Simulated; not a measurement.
# O6Ba2MoMn, PBE: a self-consistent calculation at fixed positions

Program: an electronic-structure code (development build), plane waves with its own PAW datasets. The cell is strained, with displaced atoms. It was generated, and needn't be a real material.

## Input

Lengths are in Å, energies in eV and positions fractional. Keys for the starting density, mixing and convergence are left out.

```yaml
crystal:
  lattice:
    - [-0.075169, 4.127213, 4.086664]
    - [3.996837, -0.097081, 4.108576]
    - [3.931125, 4.083413, -0.031369]
  atoms:
    - { symbol: O, position: [0.742589, 0.271938, 0.274646] }
    - { symbol: O, position: [0.299455, 0.740749, 0.242225] }
    - { symbol: O, position: [0.290346, 0.751319, 0.716261] }
    - { symbol: O, position: [0.758616, 0.257315, 0.760114] }
    - { symbol: O, position: [0.292019, 0.263318, 0.706678] }
    - { symbol: O, position: [0.721584, 0.753716, 0.249195] }
    - { symbol: Ba, position: [0.268297, 0.256732, 0.237922] }
    - { symbol: Ba, position: [0.772682, 0.724249, 0.732131] }
    - { symbol: Mo, position: [0.489816, 0.470338, 0.537162] }
    - { symbol: Mn, position: [0.017602, 0.968603, 0.998389] }
kpoints:
  mp_grid: { grid: [4, 4, 4], shift: [0.5, 0.5, 0.5] }
magnetization:
  spin_polarized: false
scf:
  occupations: { method: fermi_dirac }
  lower_state_search: "off"
hamiltonian:
  pseudopotentials: { kind: paw }
  xc: pbe
basis:
  ecutwfc: 420
```

## Result

- Free energy: -24163.8573 eV per cell, -2416.3857 eV per atom (its zero depends on the PAW datasets)
- Energy extrapolated to zero smearing: -24163.7519 eV per cell
- Valence electrons: 85
- k-points at the start of the run: 32
- Spin: not polarised

Electrons near each atom are the smooth valence density's integral over a sphere (radii in Å: O 0.95, Ba 1.40, Mo 1.40, Mn 1.40). The spheres may overlap, only waves up to 11 Å⁻¹ are summed, and the values aren't ionic charges.

| Atom | Electrons |
|---|---|
| O 1 | 5.71 |
| O 2 | 5.64 |
| O 3 | 5.73 |
| O 4 | 5.66 |
| O 5 | 5.88 |
| O 6 | 5.62 |
| Ba 7 | 7.41 |
| Ba 8 | 7.41 |
| Mo 9 | 14.16 |
| Mn 10 | 14.39 |

Long-wave Fourier components of the smooth valence density, as its integral over the cell times exp(-iG·r), in electrons:

| h k l | d, Å | Re | Im |
|---|---|---|---|
| 0 1 0 | 4.791 | -0.83 | 0.67 |
| 1 0 0 | 4.758 | -3.12 | -1.40 |
| 0 0 1 | 4.689 | -0.57 | 2.06 |
| 1 1 1 | 4.642 | 0.86 | 1.30 |
| 1 0 1 | 4.152 | 21.1 | -0.28 |
| 1 1 0 | 4.113 | 21.1 | 1.52 |
| 0 1 1 | 4.000 | 21.3 | 1.72 |
| 0 1 -1 | 2.941 | 14.6 | 5.40 |
| 1 -1 0 | 2.932 | 14.9 | -3.24 |
| 2 1 1 | 2.903 | 15.8 | 0.76 |
| 1 0 -1 | 2.871 | 15.3 | 0.58 |
| 1 2 1 | 2.864 | 14.3 | 5.39 |
| 1 1 2 | 2.832 | 14.6 | 4.49 |
| 1 -1 1 | 2.526 | 4.59 | -0.67 |

This state isn't known to be the ground state.
